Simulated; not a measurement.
# Mn2, PBE: a self-consistent calculation at fixed positions

Program: an electronic-structure code (development build), plane waves with its own PAW datasets. The cell is a known structure type with other elements put in, at an estimated volume. It was generated, and needn't be a real material.

## Input

Lengths are in Å, energies in eV and positions fractional. Keys for the starting density, mixing and convergence are left out.

```yaml
crystal:
  lattice:
    - [3.72956225, 1.97072789, 1.83323003]
    - [1.87739424, 3.82622451, 1.85833089]
    - [1.83044337, 1.86374081, 3.80247115]
  atoms:
    - { symbol: Mn, position: [0.005439026, 0.005977131, 0.989797496], spin: 3.79, spin_axis: [0.0, 0.0, 1.0] }
    - { symbol: Mn, position: [0.535704222, 0.470776273, 0.495448728], spin: 3.79, spin_axis: [1.0, 0.0, 0.0] }
kpoints:
  mp_grid: { grid: [8, 8, 7], shift: [0.5, 0.0, 0.5] }
magnetization:
  noncollinear: true
  spin_orbit: false
scf:
  occupations: { method: gaussian, width: 0.0528 }
hamiltonian:
  pseudopotentials: { kind: paw }
  xc: pbe
basis:
  ecutwfc: 420
```

## Result

The moments were held by a constraint that the input above leaves out: spin_locking {"lock_directions": true}.

- Free energy: -7796.8463 eV per cell, -3898.4232 eV per atom (its zero depends on the PAW datasets)
- Energy extrapolated to zero smearing: -7796.8440 eV per cell
- Valence electrons: 30
- k-points at the start of the run: 224
- Spin: spinor wavefunctions
- Total spin moment of the cell: about (2.5, 0.0, 2.5) μB

Electrons near each atom are the smooth valence density's integral over a sphere (radii in Å: Mn 1.40). The spheres may overlap, only waves up to 11 Å⁻¹ are summed, and the values aren't ionic charges. The spin moments are the program's own, under a smooth weight round each atom that overlaps its neighbours', so an atom can show some of a neighbour's spin and they needn't add up to the total.

| Atom | Electrons | Spin moment (x, y, z), μB |
|---|---|---|
| Mn 1 | 14.50 | 0.02, 0.00, 2.35 |
| Mn 2 | 14.50 | 2.35, 0.00, 0.02 |

Long-wave Fourier components of the smooth valence density, as its integral over the cell times exp(-iG·r), in electrons:

| h k l | d, Å | Re | Im |
|---|---|---|---|
| 1 1 1 | 4.347 | 0.00 | 0.06 |
| 0 0 1 | 2.370 | -0.01 | 0.31 |
| 0 1 0 | 2.288 | 0.14 | -1.87 |
| 1 1 0 | 2.278 | 16.8 | -0.95 |
| 1 0 0 | 2.256 | 0.20 | 1.58 |
| 2 2 2 | 2.174 | 16.1 | -0.32 |
| 0 1 1 | 2.170 | 15.9 | 1.91 |
| 1 0 1 | 2.165 | 15.9 | -1.32 |
| 1 1 2 | 1.927 | 14.3 | 0.52 |
| 1 2 1 | 1.909 | 14.1 | 0.89 |
| 2 1 1 | 1.869 | 13.7 | -1.91 |
| 2 2 1 | 1.787 | -0.01 | -0.17 |
| 1 2 2 | 1.730 | 0.12 | -1.13 |
| 2 1 2 | 1.711 | 0.13 | 1.42 |
